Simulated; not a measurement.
# Ho2TeN2, a composed functional: a self-consistent calculation at fixed positions

Program: an electronic-structure code (development build), plane waves with its own PAW datasets. The cell is a known structure type with other elements put in, at an estimated volume. It was generated, and needn't be a real material.

## Input

Lengths are in Å, energies in eV and positions fractional. Keys for the starting density, mixing and convergence are left out.

```yaml
crystal:
  lattice:
    - [0.0, 3.999084, 0.0]
    - [3.999084, 0.0, 0.0]
    - [1.999542, 1.999542, -6.356296]
  atoms:
    - { symbol: Ho, position: [0.344, 0.344, 0.312] }
    - { symbol: Ho, position: [0.656, 0.656, 0.688] }
    - { symbol: Te, position: [0.0, 0.0, 0.0] }
    - { symbol: "N", position: [0.25, 0.75, 0.5] }
    - { symbol: "N", position: [0.75, 0.25, 0.5] }
kpoints:
  mp_grid: { grid: [5, 5, 3], shift: [0.5, 0.5, 0.0] }
magnetization:
  spin_polarized: false
scf:
  occupations: { method: fermi_dirac }
  lower_state_search: "off"
hamiltonian:
  pseudopotentials: { kind: paw }
  xc: { exchange: { slater: 0.52, rpbe: 0.48 }, correlation: lyp }
basis:
  ecutwfc: 420
```

## Result

- Free energy: -29944.9133 eV per cell, -5988.9827 eV per atom (its zero depends on the PAW datasets)
- Energy extrapolated to zero smearing: -29944.3842 eV per cell
- Valence electrons: 68
- k-points at the start of the run: 24
- Spin: not polarised

Electrons near each atom are the smooth valence density's integral over a sphere (radii in Å: Ho 1.40, Te 1.40, N 1.02). The spheres may overlap, only waves up to 11 Å⁻¹ are summed, and the values aren't ionic charges.

| Atom | Electrons |
|---|---|
| Ho 1 | 19.02 |
| Ho 2 | 19.02 |
| Te 3 | 14.09 |
| N 4 | 4.65 |
| N 5 | 4.65 |

Long-wave Fourier components of the smooth valence density, as its integral over the cell times exp(-iG·r), in electrons:

| h k l | d, Å | Re | Im |
|---|---|---|---|
| 0 0 1 | 6.356 | -9.55 | 0.00 |
| 0 1 0 | 3.815 | -6.01 | 0.00 |
| 0 1 1 | 3.815 | -6.01 | 0.00 |
| 1 0 0 | 3.815 | -6.01 | 0.00 |
| 1 0 1 | 3.815 | -6.01 | 0.00 |
| 0 0 2 | 3.178 | -3.00 | 0.00 |
| 0 1 2 | 2.908 | 35.1 | 0.00 |
| 0 1 -1 | 2.908 | 35.1 | 0.00 |
| 1 0 2 | 2.908 | 35.1 | 0.00 |
| 1 0 -1 | 2.908 | 35.1 | 0.00 |
| 1 1 1 | 2.828 | 28.3 | 0.00 |
| 1 -1 0 | 2.828 | 28.3 | 0.00 |
| 1 1 0 | 2.584 | 4.80 | 0.00 |
| 1 1 2 | 2.584 | 4.80 | 0.00 |

This state isn't known to be the ground state.
